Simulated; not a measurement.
# LaSi2Pd2, HSE06: a self-consistent calculation at fixed positions

Program: an electronic-structure code (development build), plane waves with its own PAW datasets. The cell is a known structure type with other elements put in, at an estimated volume. It was generated, and needn't be a real material.

## Input

Lengths are in Å, energies in eV and positions fractional. Keys for the starting density, mixing and convergence are left out.

```yaml
crystal:
  lattice:
    - [0.0, 4.231781, 0.0]
    - [4.231781, 0.0, 0.0]
    - [2.11589, 2.11589, -4.966512]
  atoms:
    - { symbol: La, position: [0.0, 0.0, 0.0], spin: 0.0 }
    - { symbol: Si, position: [0.39, 0.39, 0.22], spin: 0.0 }
    - { symbol: Si, position: [0.61, 0.61, 0.78], spin: 0.0 }
    - { symbol: Pd, position: [0.75, 0.25, 0.5], spin: 1.0 }
    - { symbol: Pd, position: [0.25, 0.75, 0.5], spin: 1.0 }
kpoints:
  mp_grid: { grid: [3, 3, 2], shift: [0, 0, 0] }
magnetization:
  spin_polarized: true
scf:
  occupations: { method: fermi_dirac }
hamiltonian:
  pseudopotentials: { kind: paw }
  xc: hse06
basis:
  ecutwfc: 420
```

## Result

The hybrid ran on the mesh above. Its free energy and density were then corrected to a 5×5×4 mesh, by adding the change that a PBE run showed between the two meshes.

- Free energy: -21482.6833 eV per cell, -4296.5367 eV per atom (its zero depends on the PAW datasets)
- Valence electrons: 55
- k-points at the start of the run: 8
- Spin: collinear, with every site's spin moment under 0.01 μB

Electrons near each atom are the smooth valence density's integral over a sphere (radii in Å: La 1.40, Si 1.40, Pd 1.40). The spheres may overlap, only waves up to 11 Å⁻¹ are summed, and the values aren't ionic charges.

| Atom | Electrons |
|---|---|
| La 1 | 8.21 |
| Si 2 | 3.68 |
| Si 3 | 3.68 |
| Pd 4 | 17.50 |
| Pd 5 | 17.50 |

Long-wave Fourier components of the smooth valence density, as its integral over the cell times exp(-iG·r), in electrons:

| h k l | d, Å | Re | Im |
|---|---|---|---|
| 0 0 1 | 4.966 | -22.2 | 0.00 |
| 0 1 0 | 3.893 | 2.82 | 0.00 |
| 1 0 0 | 3.893 | 2.82 | 0.00 |
| 0 1 1 | 3.893 | 2.82 | 0.00 |
| 1 0 1 | 3.893 | 2.82 | 0.00 |
| 1 -1 0 | 2.992 | -17.3 | 0.00 |
| 1 1 1 | 2.992 | -17.3 | 0.00 |
| 0 1 -1 | 2.608 | 3.53 | 0.00 |
| 1 0 -1 | 2.608 | 3.53 | 0.00 |
| 0 1 2 | 2.608 | 3.53 | 0.00 |
| 1 0 2 | 2.608 | 3.53 | 0.00 |
| 1 1 0 | 2.563 | 23.4 | 0.00 |
| 1 1 2 | 2.563 | 23.4 | 0.00 |
| 1 -1 1 | 2.563 | 23.4 | 0.00 |

This state isn't known to be the ground state.
